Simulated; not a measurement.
# Se2H4Br2F2, PBEsol: a self-consistent calculation at fixed positions

Program: an electronic-structure code (development build), plane waves with its own PAW datasets. The cell is a known structure type with other elements put in, at an estimated volume. It was generated, and needn't be a real material.

## Input

Lengths are in Å, energies in eV and positions fractional. Keys for the starting density, mixing and convergence are left out.

```yaml
crystal:
  lattice:
    - [7.633851, 0.0, 0.0]
    - [0.0, 4.678604, 0.0]
    - [-1.76929, 0.0, 5.379758]
  atoms:
    - { symbol: Se, position: [0.1916, 0.8602, 0.3506] }
    - { symbol: Se, position: [0.8084, 0.3602, 0.6494] }
    - { symbol: H, position: [0.15, 0.6089, 0.292] }
    - { symbol: H, position: [0.85, 0.1089, 0.708] }
    - { symbol: H, position: [0.265, 0.894, 0.572] }
    - { symbol: H, position: [0.735, 0.394, 0.428] }
    - { symbol: Br, position: [0.3661, 0.9939, 0.1699] }
    - { symbol: Br, position: [0.6339, 0.4939, 0.8301] }
    - { symbol: F, position: [0.014, 0.0425, 0.2628] }
    - { symbol: F, position: [0.986, 0.5425, 0.7372] }
kpoints:
  mp_grid: { grid: [3, 4, 4], shift: [0.0, 0.0, 0.0] }
magnetization:
  spin_polarized: false
scf:
  occupations: { method: fermi_dirac, width: 0.0156 }
  lower_state_search: "off"
hamiltonian:
  pseudopotentials: { kind: paw }
  xc: pbesol
basis:
  ecutwfc: 420
```

## Result

- Free energy: -17963.3535 eV per cell, -1796.3353 eV per atom (its zero depends on the PAW datasets)
- Energy extrapolated to zero smearing: -17963.3532 eV per cell
- Valence electrons: 64
- k-points at the start of the run: 21
- Spin: not polarised

Electrons near each atom are the smooth valence density's integral over a sphere (radii in Å: Se 1.40, H 0.66, Br 1.40, F 0.96). The spheres may overlap, only waves up to 11 Å⁻¹ are summed, and the values aren't ionic charges.

| Atom | Electrons |
|---|---|
| Se 1 | 17.78 |
| Se 2 | 17.78 |
| H 3 | 0.95 |
| H 4 | 0.95 |
| H 5 | 0.98 |
| H 6 | 0.98 |
| Br 7 | 6.44 |
| Br 8 | 6.44 |
| F 9 | 6.95 |
| F 10 | 6.95 |

Long-wave Fourier components of the smooth valence density, as its integral over the cell times exp(-iG·r), in electrons:

| h k l | d, Å | Re | Im |
|---|---|---|---|
| 1 0 0 | 7.252 | 16.7 | 0.00 |
| 0 0 1 | 5.380 | -14.2 | 0.00 |
| 1 0 -1 | 5.160 | 18.6 | 0.00 |
| 1 1 0 | 3.931 | 19.4 | -21.9 |
| 1 -1 0 | 3.931 | -19.4 | -21.9 |
| 1 0 1 | 3.791 | -33.7 | 0.00 |
| 2 0 0 | 3.626 | -8.97 | 0.00 |
| 2 0 -1 | 3.567 | 19.9 | 0.00 |
| 0 1 1 | 3.530 | 12.3 | -28.2 |
| 0 1 -1 | 3.530 | -12.3 | 28.2 |
| 1 1 -1 | 3.466 | -13.3 | 17.0 |
| 1 -1 -1 | 3.466 | 13.3 | 17.0 |
| 1 1 1 | 2.945 | -7.67 | -4.24 |
| 1 -1 1 | 2.945 | 7.67 | -4.24 |

This state isn't known to be the ground state.
